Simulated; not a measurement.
# AgPt3Ir6Hf2, PBE: a self-consistent calculation at fixed positions

Program: an electronic-structure code (development build), plane waves with its own PAW datasets. The cell is a stack of two films. It was generated, and needn't be a real material.

## Input

Lengths are in Å, energies in eV and positions fractional. Keys for the starting density, mixing and convergence are left out.

```yaml
crystal:
  lattice:
    - [3.988176, -0.006038, -0.019387]
    - [-0.006038, 3.972836, 0.006942]
    - [-0.061249, 0.021933, 12.596935]
  atoms:
    - { symbol: Ag, position: [0.55079, 0.496556, 0.235281] }
    - { symbol: Pt, position: [0.563548, 0.973381, 0.076155] }
    - { symbol: Pt, position: [0.094913, 0.412604, 0.086154] }
    - { symbol: Pt, position: [0.120718, 0.997387, 0.252035] }
    - { symbol: Ir, position: [0.407468, 0.758776, 0.616517] }
    - { symbol: Ir, position: [0.4156, 0.795091, 0.915285] }
    - { symbol: Ir, position: [0.431637, 0.286266, 0.43362] }
    - { symbol: Ir, position: [0.415048, 0.316452, 0.768287] }
    - { symbol: Ir, position: [0.890891, 0.329184, 0.58532] }
    - { symbol: Ir, position: [0.916032, 0.284702, 0.930061] }
    - { symbol: Hf, position: [0.916494, 0.752715, 0.432898] }
    - { symbol: Hf, position: [0.946767, 0.836893, 0.768363] }
kpoints:
  mp_grid: { grid: [5, 5, 2], shift: [0.0, 0.0, 0.5] }
magnetization:
  spin_polarized: false
scf:
  occupations: { method: fermi_dirac }
  lower_state_search: "off"
hamiltonian:
  pseudopotentials: { kind: paw }
  xc: pbe
basis:
  ecutwfc: 420
```

## Result

- Free energy: -148212.9876 eV per cell, -12351.0823 eV per atom (its zero depends on the PAW datasets)
- Energy extrapolated to zero smearing: -148212.8119 eV per cell
- Valence electrons: 227
- k-points at the start of the run: 25
- Spin: not polarised

Electrons near each atom are the smooth valence density's integral over a sphere (radii in Å: Ag 1.40, Pt 1.40, Ir 1.40, Hf 1.40). The spheres may overlap, only waves up to 11 Å⁻¹ are summed, and the values aren't ionic charges.

| Atom | Electrons |
|---|---|
| Ag 1 | 18.33 |
| Pt 2 | 17.35 |
| Pt 3 | 17.47 |
| Pt 4 | 17.02 |
| Ir 5 | 16.03 |
| Ir 6 | 16.38 |
| Ir 7 | 16.01 |
| Ir 8 | 16.11 |
| Ir 9 | 16.04 |
| Ir 10 | 16.44 |
| Hf 11 | 24.14 |
| Hf 12 | 24.30 |

Long-wave Fourier components of the smooth valence density, as its integral over the cell times exp(-iG·r), in electrons:

| h k l | d, Å | Re | Im |
|---|---|---|---|
| 0 0 1 | 12.596 | 1.27 | 6.29 |
| 0 0 2 | 6.298 | -2.43 | 4.05 |
| 0 0 3 | 4.199 | -13.3 | -14.1 |
| 1 0 0 | 3.988 | 8.35 | -0.52 |
| 0 1 0 | 3.973 | -1.10 | 10.7 |
| 1 0 -1 | 3.813 | -4.42 | -14.3 |
| 0 1 1 | 3.793 | -0.51 | -5.30 |
| 1 0 1 | 3.791 | -10.7 | 0.21 |
| 0 1 -1 | 3.785 | 16.9 | -16.9 |
| 1 0 -2 | 3.384 | 7.06 | -0.27 |
| 0 1 2 | 3.365 | -15.4 | -0.81 |
| 0 1 -2 | 3.355 | 4.11 | -14.1 |
| 1 0 2 | 3.355 | -1.13 | 19.7 |
| 0 0 4 | 3.149 | 12.5 | 7.61 |

This state isn't known to be the ground state.
